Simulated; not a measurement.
# Sb6CsI, a composed functional: a self-consistent calculation at fixed positions

Program: an electronic-structure code (development build), plane waves with its own PAW datasets. The cell is a known structure type with other elements put in, at an estimated volume, with no exact symmetry. It was generated, and needn't be a real material.

## Input

Lengths are in Å, energies in eV and positions fractional. Keys for the starting density, mixing and convergence are left out.

```yaml
crystal:
  lattice:
    - [6.32694935, -0.11157316, -0.07181687]
    - [-0.82719133, 6.51991463, 0.06182138]
    - [-0.77295332, -0.76493867, 6.33501114]
  atoms:
    - { symbol: Sb, position: [0.07296, 0.801598, 0.697215] }
    - { symbol: Sb, position: [0.710162, 0.074032, 0.810235] }
    - { symbol: Sb, position: [0.816406, 0.716887, 0.069715] }
    - { symbol: Sb, position: [0.911992, 0.187661, 0.305456] }
    - { symbol: Sb, position: [0.308162, 0.918431, 0.19621] }
    - { symbol: Sb, position: [0.184631, 0.308181, 0.928451] }
    - { symbol: Cs, position: [0.489175, 0.486651, 0.502882] }
    - { symbol: I, position: [0.007149, 0.01077, 0.995446] }
kpoints:
  mp_grid: { grid: [3, 3, 3], shift: [0.5, 0.0, 0.5] }
magnetization:
  spin_polarized: false
scf:
  occupations: { method: fermi_dirac }
  lower_state_search: "off"
hamiltonian:
  pseudopotentials: { kind: paw }
  xc: { exchange: r2scan, correlation: pbesol }
basis:
  ecutwfc: 500
```

## Result

- Free energy: -52261.4592 eV per cell, -6532.6824 eV per atom (its zero depends on the PAW datasets)
- Energy extrapolated to zero smearing: -52261.3585 eV per cell
- Valence electrons: 116
- k-points at the start of the run: 14
- Spin: not polarised

Electrons near each atom are the smooth valence density's integral over a sphere (radii in Å: Sb 1.40, Cs 1.40, I 1.40). The spheres may overlap, only waves up to 11 Å⁻¹ are summed, and the values aren't ionic charges.

| Atom | Electrons |
|---|---|
| Sb 1 | 13.30 |
| Sb 2 | 13.51 |
| Sb 3 | 13.44 |
| Sb 4 | 13.26 |
| Sb 5 | 13.31 |
| Sb 6 | 13.50 |
| Cs 7 | 6.71 |
| I 8 | 16.95 |

Long-wave Fourier components of the smooth valence density, as its integral over the cell times exp(-iG·r), in electrons:

| h k l | d, Å | Re | Im |
|---|---|---|---|
| 0 1 0 | 6.462 | 32.8 | -0.15 |
| 0 0 1 | 6.332 | 31.9 | 0.56 |
| 1 0 0 | 6.197 | 33.2 | 0.33 |
| 1 -1 0 | 4.872 | 16.7 | 2.94 |
| 0 1 -1 | 4.806 | 18.2 | 1.23 |
| 1 0 -1 | 4.789 | 19.1 | -2.20 |
| 0 1 1 | 4.284 | 15.5 | -0.96 |
| 1 1 0 | 4.157 | 16.0 | 2.37 |
| 1 0 1 | 4.139 | 15.5 | 1.95 |
| 1 -1 -1 | 3.914 | 17.9 | 0.41 |
| 1 -1 1 | 3.811 | 17.9 | 3.57 |
| 1 1 -1 | 3.784 | 15.7 | -0.21 |
| 1 1 1 | 3.231 | -40.6 | -0.45 |
| 0 2 0 | 3.231 | -5.52 | 1.18 |

This state isn't known to be the ground state.
